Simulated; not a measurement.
# O2, PBE: a self-consistent calculation at fixed positions

Program: an electronic-structure code (development build), plane waves with its own PAW datasets. The system is an isolated atom, molecule or cluster in a periodic box.

## Input

Lengths are in Å, energies in eV and positions fractional. Keys for the starting density, mixing and convergence are left out.

```yaml
crystal:
  lattice:
    - [7.869682, 0.0, 0.0]
    - [0.0, 7.726019, 0.0]
    - [0.0, 0.0, 9.103413]
  atoms:
    - { symbol: O, position: [0.781092, 0.467951, 0.039687] }
    - { symbol: O, position: [0.786715, 0.62589, 0.067672] }
kpoints:
  mp_grid: { grid: [1, 1, 1], shift: [0.0, 0.0, 0.0] }
magnetization:
  spin_polarized: false
scf:
  occupations: { method: fermi_dirac }
  lower_state_search: "off"
hamiltonian:
  pseudopotentials: { kind: paw }
  xc: pbe
basis:
  ecutwfc: 420
```

## Result

- Free energy: -1129.0480 eV per cell, -564.5240 eV per atom (its zero depends on the PAW datasets)
- Energy extrapolated to zero smearing: -1128.9094 eV per cell
- Valence electrons: 12
- k-points at the start of the run: 1
- Spin: not polarised

Electrons near each atom are the smooth valence density's integral over a sphere (radii in Å: O 0.95). The spheres may overlap, only waves up to 11 Å⁻¹ are summed, and the values aren't ionic charges.

| Atom | Electrons |
|---|---|
| O 1 | 5.77 |
| O 2 | 5.77 |

Long-wave Fourier components of the smooth valence density, as its integral over the cell times exp(-iG·r), in electrons:

| h k l | d, Å | Re | Im |
|---|---|---|---|
| 0 0 1 | 9.103 | 10.8 | -3.79 |
| 1 0 0 | 7.870 | 2.40 | 11.1 |
| 0 1 0 | 7.726 | -9.51 | 2.89 |
| 1 0 1 | 5.954 | 5.67 | 9.24 |
| 1 0 -1 | 5.954 | -1.35 | 10.8 |
| 0 1 1 | 5.891 | -7.30 | 5.34 |
| 0 1 -1 | 5.891 | -9.96 | -0.42 |
| 1 1 0 | 5.513 | -4.54 | -8.15 |
| 1 -1 0 | 5.513 | 0.78 | -9.48 |
| 1 1 1 | 4.716 | -6.34 | -5.63 |
| 1 1 -1 | 4.716 | -1.59 | -9.25 |
| 1 -1 1 | 4.716 | -2.41 | -9.22 |
| 1 -1 -1 | 4.716 | 3.53 | -7.93 |
| 0 0 2 | 4.552 | 7.85 | -6.28 |

This state isn't known to be the ground state.
